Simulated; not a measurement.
# Ru2N2, PBE +U: a self-consistent calculation at fixed positions

Program: an electronic-structure code (development build), plane waves with its own PAW datasets. The cell is a known structure type with other elements put in, at an estimated volume. It was generated, and needn't be a real material.

## Input

Lengths are in Å, energies in eV and positions fractional. Keys for the starting density, mixing and convergence are left out.

```yaml
crystal:
  lattice:
    - [4.32856784, 2.16428392, 2.16428392]
    - [2.16428392, 4.32856784, 2.16428392]
    - [2.16428392, 2.16428392, 4.32856784]
  atoms:
    - { symbol: Ru, position: [0.0, 0.0, 0.0], spin: 5.0 }
    - { symbol: Ru, position: [0.5, 0.5, 0.5], spin: 5.0 }
    - { symbol: "N", position: [0.25, 0.25, 0.25] }
    - { symbol: "N", position: [0.75, 0.75, 0.75] }
kpoints:
  mp_grid: { grid: [7, 7, 7], shift: [0.0, 0.0, 0.0] }
magnetization:
  spin_polarized: true
scf:
  occupations: { method: fermi_dirac }
hamiltonian:
  pseudopotentials: { kind: paw }
  xc: pbe
  hubbard:
    projectors: all-electron-ortho-atomic
    sites: [{ species: Ru, l: d, u_eff: 2.82 }]
basis:
  ecutwfc: 420
```

## Result

- Free energy: -12516.9619 eV per cell, -3129.2405 eV per atom (its zero depends on the PAW datasets)
- Energy extrapolated to zero smearing: -12516.9334 eV per cell
- Valence electrons: 42
- k-points at the start of the run: 172 (the crystal's symmetry wasn't imposed)
- Spin: collinear
- Total spin moment of the cell: about 2.4 μB

Electrons near each atom are the smooth valence density's integral over a sphere (radii in Å: Ru 1.40, N 1.02). The spheres may overlap, only waves up to 11 Å⁻¹ are summed, and the values aren't ionic charges. The spin moments are the program's own, from other spheres that don't overlap.

| Atom | Electrons | Spin moment, μB |
|---|---|---|
| Ru 1 | 15.36 | 0.78 |
| Ru 2 | 15.33 | 0.85 |
| N 3 | 4.93 | 0.17 |
| N 4 | 4.93 | 0.17 |

Long-wave Fourier components of the smooth valence density, as its integral over the cell times exp(-iG·r), in electrons:

| h k l | d, Å | Re | Im |
|---|---|---|---|
| 0 0 1 | 2.610 | 0.06 | 0.00 |
| 1 0 0 | 2.610 | 0.06 | 0.00 |
| 0 1 0 | 2.610 | 0.06 | 0.00 |
| 0 1 1 | 2.499 | 10.3 | 0.00 |
| 1 1 0 | 2.499 | 10.3 | 0.00 |
| 2 2 2 | 2.499 | 10.3 | 0.00 |
| 1 0 1 | 2.499 | 10.3 | 0.00 |
| 1 1 2 | 2.164 | 17.7 | 0.00 |
| 1 2 1 | 2.164 | 17.7 | 0.00 |
| 2 1 1 | 2.164 | 17.7 | 0.00 |
| 1 2 2 | 1.986 | -0.07 | 0.00 |
| 2 1 2 | 1.986 | -0.07 | 0.00 |
| 2 2 1 | 1.986 | -0.07 | 0.00 |
| 2 2 3 | 1.666 | -0.07 | 0.00 |

This state isn't known to be the ground state.
